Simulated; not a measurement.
# Sr2F12Pb2, PBE: a self-consistent calculation at fixed positions

Program: an electronic-structure code (development build), plane waves with its own PAW datasets. The cell matches entry 1537424 of the Crystallography Open Database, at 1.020 times its volume per atom.

## Input

Lengths are in Å, energies in eV and positions fractional. Keys for the starting density, mixing and convergence are left out.

```yaml
crystal:
  lattice:
    - [5.245042, 0.0, 0.0]
    - [0.0, 5.245042, 0.0]
    - [0.0, 0.0, 9.020264]
  atoms:
    - { symbol: Sr, position: [0.0, 0.0, 0.0] }
    - { symbol: Sr, position: [0.0, 0.0, 0.5] }
    - { symbol: F, position: [0.196, 0.196, 0.25] }
    - { symbol: F, position: [0.804, 0.196, 0.75] }
    - { symbol: F, position: [0.804, 0.804, 0.25] }
    - { symbol: F, position: [0.196, 0.804, 0.75] }
    - { symbol: F, position: [0.804, 0.804, 0.75] }
    - { symbol: F, position: [0.196, 0.804, 0.25] }
    - { symbol: F, position: [0.196, 0.196, 0.75] }
    - { symbol: F, position: [0.804, 0.196, 0.25] }
    - { symbol: F, position: [0.0, 0.5, 0.5] }
    - { symbol: F, position: [0.5, 0.0, 0.0] }
    - { symbol: F, position: [0.5, 0.5, 0.0] }
    - { symbol: F, position: [0.5, 0.5, 0.5] }
    - { symbol: Pb, position: [0.5, 0.5, 0.25] }
    - { symbol: Pb, position: [0.5, 0.5, 0.75] }
kpoints:
  mp_grid: { grid: [4, 4, 2], shift: [0.0, 0.0, 0.0] }
magnetization:
  spin_polarized: false
scf:
  occupations: { method: fermi_dirac }
  lower_state_search: "off"
hamiltonian:
  pseudopotentials: { kind: paw }
  xc: pbe
basis:
  ecutwfc: 420
```

## Result

- Free energy: -40603.6358 eV per cell, -2537.7272 eV per atom (its zero depends on the PAW datasets)
- Energy extrapolated to zero smearing: -40603.5352 eV per cell
- Valence electrons: 132
- k-points at the start of the run: 12
- Spin: not polarised

Electrons near each atom are the smooth valence density's integral over a sphere (radii in Å: Sr 1.40, F 0.96, Pb 1.40). The spheres may overlap, only waves up to 11 Å⁻¹ are summed, and the values aren't ionic charges.

| Atom | Electrons |
|---|---|
| Sr 1 | 7.93 |
| Sr 2 | 7.93 |
| F 3 | 6.64 |
| F 4 | 6.64 |
| F 5 | 6.64 |
| F 6 | 6.64 |
| F 7 | 6.64 |
| F 8 | 6.64 |
| F 9 | 6.64 |
| F 10 | 6.64 |
| F 11 | 6.62 |
| F 12 | 6.62 |
| F 13 | 6.66 |
| F 14 | 6.66 |
| Pb 15 | 11.77 |
| Pb 16 | 11.77 |

Long-wave Fourier components of the smooth valence density, as the integral over the cell of the density times exp(-iG·r), in electrons:

| h k l | d, Å | Re | Im |
|---|---|---|---|
| 0 1 0 | 5.245 | -2.75 | 0.00 |
| 1 0 0 | 5.245 | -2.75 | 0.00 |
| 0 1 1 | 4.534 | 13.2 | 0.00 |
| 0 1 -1 | 4.534 | 13.2 | 0.00 |
| 1 0 1 | 4.534 | -13.2 | 0.00 |
| 1 0 -1 | 4.534 | -13.2 | 0.00 |
| 0 0 2 | 4.510 | -32.1 | 0.00 |
| 1 1 0 | 3.709 | 34.1 | 0.00 |
| 1 -1 0 | 3.709 | 34.1 | 0.00 |
| 0 1 2 | 3.420 | 0.21 | 0.00 |
| 0 1 -2 | 3.420 | 0.21 | 0.00 |
| 1 0 2 | 3.420 | 0.21 | 0.00 |
| 1 0 -2 | 3.420 | 0.21 | 0.00 |
| 1 1 2 | 2.865 | -9.86 | 0.00 |

This state isn't known to be the ground state.
